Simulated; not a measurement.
# LiN6B3Gd4Si, PBE +U: a self-consistent calculation at fixed positions

Program: an electronic-structure code (development build), plane waves with its own PAW datasets. The cell is a crystal's, with a point defect. It was generated, and needn't be a real material.

## Input

Lengths are in Å, energies in eV and positions fractional. Keys for the starting density, mixing and convergence are left out.

```yaml
crystal:
  lattice:
    - [-3.703187, 3.656105, 3.694154]
    - [3.737238, -3.670972, 3.743072]
    - [3.725548, 3.693334, -3.709022]
  atoms:
    - { symbol: Li, position: [0.988957, 0.992914, 0.992435] }
    - { symbol: "N", position: [0.999397, 0.310544, 0.31864] }
    - { symbol: "N", position: [0.300526, 0.975362, 0.314136] }
    - { symbol: "N", position: [0.004822, 0.699356, 0.696367] }
    - { symbol: "N", position: [0.675522, 0.005337, 0.693086] }
    - { symbol: "N", position: [0.325438, 0.318378, 0.00339] }
    - { symbol: "N", position: [0.674109, 0.669673, 0.976085] }
    - { symbol: B, position: [0.974974, 0.485866, 0.496689] }
    - { symbol: B, position: [0.505398, 0.002395, 0.488383] }
    - { symbol: B, position: [0.491017, 0.502965, 0.983631] }
    - { symbol: Gd, position: [0.490867, 0.481639, 0.485855] }
    - { symbol: Gd, position: [0.478502, 0.007833, 0.993871] }
    - { symbol: Gd, position: [0.014597, 0.009379, 0.526948] }
    - { symbol: Gd, position: [0.007593, 0.506468, 0.004027] }
    - { symbol: Si, position: [0.209955, 0.719255, 0.534874] }
kpoints:
  mp_grid: { grid: [4, 4, 4], shift: [0.0, 0.0, 0.0] }
magnetization:
  spin_polarized: false
scf:
  occupations: { method: fermi_dirac }
hamiltonian:
  pseudopotentials: { kind: paw }
  xc: pbe
  hubbard:
    projectors: all-electron-ortho-atomic
    sites: [{ species: Gd, l: f, u_eff: 3.5 }]
total_charge: 1
basis:
  ecutwfc: 420
```

## Result

- Free energy: -40928.1402 eV per cell, -2728.5427 eV per atom (its zero depends on the PAW datasets)
- Energy extrapolated to zero smearing: -40928.0562 eV per cell
- Valence electrons: 117
- k-points at the start of the run: 36
- Spin: not polarised

Electrons near each atom are the smooth valence density's integral over a sphere (radii in Å: Li 1.40, N 1.02, B 1.15, Gd 1.40, Si 1.40). The spheres may overlap, only waves up to 11 Å⁻¹ are summed, and the values aren't ionic charges.

| Atom | Electrons |
|---|---|
| Li 1 | 2.80 |
| N 2 | 4.96 |
| N 3 | 5.10 |
| N 4 | 5.05 |
| N 5 | 4.99 |
| N 6 | 5.05 |
| N 7 | 5.04 |
| B 8 | 4.36 |
| B 9 | 4.45 |
| B 10 | 4.29 |
| Gd 11 | 15.88 |
| Gd 12 | 16.00 |
| Gd 13 | 15.94 |
| Gd 14 | 15.86 |
| Si 15 | 4.62 |

Eigenvalues of the Hubbard occupation matrices (for one spin):

- Gd 11 4f: 0.00 0.00 0.01 0.90 0.97 0.99 0.99
- Gd 12 4f: 0.00 0.01 0.01 0.90 0.95 0.99 0.99
- Gd 13 4f: 0.00 0.00 0.01 0.90 0.96 0.99 0.99
- Gd 14 4f: 0.00 0.00 0.00 0.90 0.97 0.99 0.99

Long-wave Fourier components of the smooth valence density, as its integral over the cell times exp(-iG·r), in electrons:

| h k l | d, Å | Re | Im |
|---|---|---|---|
| 0 1 0 | 5.292 | 1.70 | 0.45 |
| 0 0 1 | 5.252 | 0.13 | 2.93 |
| 1 0 -1 | 5.244 | 1.18 | -0.21 |
| 0 1 -1 | 5.238 | 2.86 | -4.32 |
| 1 -1 0 | 5.221 | -0.65 | -4.40 |
| 1 0 0 | 5.217 | 2.31 | -7.39 |
| 1 -1 -1 | 3.731 | -30.0 | -2.45 |
| 1 1 -1 | 3.719 | -33.5 | -0.63 |
| 1 -1 1 | 3.675 | -29.2 | 0.24 |
| 0 1 1 | 3.050 | -10.4 | 4.17 |
| 1 -2 0 | 3.042 | -11.2 | 1.11 |
| 0 2 -1 | 3.042 | -9.12 | -4.18 |
| 1 1 0 | 3.040 | -7.01 | 0.41 |
| 1 0 -2 | 3.036 | -8.38 | 2.53 |

This state isn't known to be the ground state.
